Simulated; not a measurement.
# Te2AlSb, a composed functional: a self-consistent calculation at fixed positions

Program: an electronic-structure code (development build), plane waves with its own PAW datasets. The cell is a known structure type with other elements put in, at an estimated volume. It was generated, and needn't be a real material.

## Input

Lengths are in Å, energies in eV and positions fractional. Keys for the starting density, mixing and convergence are left out.

```yaml
crystal:
  lattice:
    - [4.72739, 0.0, 0.0]
    - [-2.363695, 4.09404, 0.0]
    - [0.0, 0.0, 7.486177]
  atoms:
    - { symbol: Te, position: [0.6667, 0.3333, 0.1275] }
    - { symbol: Te, position: [0.3333, 0.6667, 0.6173] }
    - { symbol: Al, position: [0.3333, 0.6667, 0.0] }
    - { symbol: Sb, position: [0.0, 0.0, 0.4004] }
kpoints:
  mp_grid: { grid: [5, 5, 3], shift: [0.0, 0.0, 0.5] }
magnetization:
  spin_polarized: false
scf:
  occupations: { method: fermi_dirac, width: 0.0879 }
  lower_state_search: "off"
hamiltonian:
  pseudopotentials: { kind: paw }
  xc: { exchange: { rpw86: 0.37, slater: 0.63 }, correlation: lyp }
basis:
  ecutwfc: 420
```

## Result

- Free energy: -20609.6768 eV per cell, -5152.4192 eV per atom (its zero depends on the PAW datasets)
- Energy extrapolated to zero smearing: -20609.6530 eV per cell
- Valence electrons: 50
- k-points at the start of the run: 24
- Spin: not polarised

Electrons near each atom are the smooth valence density's integral over a sphere (radii in Å: Te 1.40, Al 1.40, Sb 1.40). The spheres may overlap, only waves up to 11 Å⁻¹ are summed, and the values aren't ionic charges.

| Atom | Electrons |
|---|---|
| Te 1 | 14.06 |
| Te 2 | 14.00 |
| Al 3 | 1.79 |
| Sb 4 | 12.86 |

Long-wave Fourier components of the smooth valence density, as its integral over the cell times exp(-iG·r), in electrons:

| h k l | d, Å | Re | Im |
|---|---|---|---|
| 0 0 1 | 7.486 | -9.34 | -8.55 |
| 0 1 0 | 4.094 | -1.39 | 0.96 |
| 1 0 0 | 4.094 | -1.39 | -0.96 |
| 1 -1 0 | 4.094 | -1.41 | 0.95 |
| 0 0 2 | 3.743 | 4.87 | -12.3 |
| 0 1 1 | 3.592 | -21.3 | -18.3 |
| 0 1 -1 | 3.592 | 4.64 | -7.01 |
| 1 0 1 | 3.592 | 4.64 | 7.01 |
| 1 0 -1 | 3.592 | -21.3 | 18.3 |
| 1 -1 1 | 3.592 | -21.3 | -18.3 |
| 1 -1 -1 | 3.592 | 4.63 | -7.01 |
| 0 1 2 | 2.763 | 2.06 | 17.7 |
| 0 1 -2 | 2.763 | 2.15 | -15.2 |
| 1 0 2 | 2.763 | 2.15 | 15.2 |

This state isn't known to be the ground state.
